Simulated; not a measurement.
# FeF6Rb2K, r2SCAN: a self-consistent calculation at fixed positions

Program: an electronic-structure code (development build), plane waves with its own PAW datasets. The cell is a slab in vacuum. It was generated, and needn't be a real material.

## Input

Lengths are in Å, energies in eV and positions fractional. Keys for the starting density, mixing and convergence are left out.

```yaml
crystal:
  lattice:
    - [6.234776, 0.0, 0.0]
    - [2.99964, 5.5637, 0.0]
    - [0.0, 0.0, 20.87762097]
  atoms:
    - { symbol: Fe, position: [0.207525, 0.196721, 0.52922494] }
    - { symbol: F, position: [0.356041, 0.344532, 0.47877808] }
    - { symbol: F, position: [0.056823, 0.476634, 0.58291348] }
    - { symbol: F, position: [0.060519, 0.048531, 0.58324528] }
    - { symbol: F, position: [0.34519, 0.916406, 0.47585957] }
    - { symbol: F, position: [0.493721, 0.046982, 0.5838611] }
    - { symbol: F, position: [0.918526, 0.341806, 0.47938461] }
    - { symbol: Rb, position: [0.532318, 0.517722, 0.59286549] }
    - { symbol: Rb, position: [0.876558, 0.862576, 0.4688785] }
    - { symbol: K, position: [0.54434, 0.53507, 0.40713451] }
kpoints:
  mp_grid: { grid: [4, 3, 1], shift: [0.0, 0.5, 0.0] }
magnetization:
  spin_polarized: true
scf:
  occupations: { method: fermi_dirac }
hamiltonian:
  pseudopotentials: { kind: paw }
  xc: r2scan
efield:
  axis: 3
  dipole_correction: true
basis:
  ecutwfc: 500
```

## Result

- Free energy: -17451.8105 eV per cell, -1745.1810 eV per atom (its zero depends on the PAW datasets)
- Energy extrapolated to zero smearing: -17451.7889 eV per cell
- Valence electrons: 85
- k-points at the start of the run: 7
- Spin: collinear
- Total spin moment of the cell: about 5.0 μB

Electrons near each atom are the smooth valence density's integral over a sphere (radii in Å: Fe 1.40, F 0.96, Rb 1.40, K 1.40). The spheres may overlap, only waves up to 11 Å⁻¹ are summed, and the values aren't ionic charges. The spin moments are the program's own, from other spheres that don't overlap.

| Atom | Electrons | Spin moment, μB |
|---|---|---|
| Fe 1 | 16.13 | 3.93 |
| F 2 | 6.75 | 0.07 |
| F 3 | 6.71 | 0.14 |
| F 4 | 6.70 | 0.13 |
| F 5 | 6.75 | 0.07 |
| F 6 | 6.70 | 0.13 |
| F 7 | 6.75 | 0.07 |
| Rb 8 | 7.43 | 0.00 |
| Rb 9 | 7.43 | 0.00 |
| K 10 | 7.84 | 0.00 |

Long-wave Fourier components of the smooth valence density, as its integral over the cell times exp(-iG·r), in electrons:

| h k l | d, Å | Re | Im |
|---|---|---|---|
| 0 0 1 | 20.878 | -77.9 | 9.03 |
| 0 0 2 | 10.439 | 59.1 | -14.9 |
| 0 0 3 | 6.959 | -34.9 | 15.5 |
| 0 1 0 | 5.564 | -0.14 | -18.4 |
| 1 0 0 | 5.488 | -1.23 | -17.9 |
| 1 1 0 | 5.390 | -10.0 | -14.7 |
| 0 1 1 | 5.376 | 4.17 | 21.3 |
| 0 1 -1 | 5.376 | -6.38 | 14.5 |
| 1 0 1 | 5.308 | 4.92 | 20.7 |
| 1 0 -1 | 5.308 | -5.13 | 14.3 |
| 0 0 4 | 5.219 | 12.3 | -10.8 |
| 1 1 1 | 5.219 | 12.2 | 8.08 |
| 1 1 -1 | 5.219 | 9.34 | 18.9 |
| 0 1 2 | 4.910 | -5.26 | -22.2 |

This state isn't known to be the ground state.
